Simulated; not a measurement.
# GeTiPt, PBE with spin-orbit coupling: a self-consistent calculation at fixed positions

Program: an electronic-structure code (development build), plane waves with its own PAW datasets. The cell is a known structure type with other elements put in, then strained and with its atoms displaced. It was generated, and needn't be a real material.

## Input

Lengths are in Å, energies in eV and positions fractional. Keys for the starting density, mixing and convergence are left out.

```yaml
crystal:
  lattice:
    - [0.00404, 2.950034, 2.898126]
    - [2.921326, -0.015139, 2.917305]
    - [2.919759, 2.967646, -0.013572]
  atoms:
    - { symbol: Ge, position: [0.498626, 0.497923, 0.506891] }
    - { symbol: Ti, position: [0.98151, 0.957422, 0.06203] }
    - { symbol: Pt, position: [0.174256, 0.298627, 0.200869] }
kpoints:
  mp_grid: { grid: [5, 5, 5], shift: [0.5, 0.5, 0.0] }
magnetization:
  noncollinear: true
  spin_orbit: true
scf:
  occupations: { method: fermi_dirac, width: 0.0152 }
hamiltonian:
  pseudopotentials: { kind: paw_fr }
  xc: pbe
basis:
  ecutwfc: 420
```

## Result

- Free energy: -19353.2869 eV per cell, -6451.0956 eV per atom (its zero depends on the PAW datasets)
- Energy extrapolated to zero smearing: -19353.2869 eV per cell
- Valence electrons: 44
- k-points at the start of the run: 63
- Spin: spinor wavefunctions, with every site's spin moment under 0.01 μB

Electrons near each atom are the smooth valence density's integral over a sphere (radii in Å: Ge 1.40, Ti 1.40, Pt 1.40). The spheres may overlap, only waves up to 11 Å⁻¹ are summed, and the values aren't ionic charges.

| Atom | Electrons |
|---|---|
| Ge 1 | 13.46 |
| Ti 2 | 11.40 |
| Pt 3 | 17.60 |

Long-wave Fourier components of the smooth valence density, as the integral over the cell of the density times exp(-iG·r), in electrons:

| h k l | d, Å | Re | Im |
|---|---|---|---|
| 0 1 0 | 3.400 | -6.33 | -9.48 |
| 0 0 1 | 3.398 | 0.78 | -14.1 |
| 1 1 1 | 3.377 | -7.93 | 10.8 |
| 1 0 0 | 3.371 | 3.12 | -9.81 |
| 1 0 1 | 2.966 | 8.99 | -9.88 |
| 0 1 1 | 2.918 | 6.03 | -1.19 |
| 1 1 0 | 2.914 | 5.70 | 1.09 |
| 0 1 -1 | 2.091 | 17.1 | -0.38 |
| 1 1 2 | 2.081 | 17.0 | 2.33 |
| 1 -1 0 | 2.079 | 17.2 | 3.96 |
| 2 1 1 | 2.067 | 16.3 | 5.90 |
| 1 2 1 | 2.064 | 18.8 | 2.36 |
| 1 0 -1 | 2.060 | 18.5 | 3.98 |
| 1 0 2 | 1.789 | -7.85 | 0.15 |

This state isn't known to be the ground state.
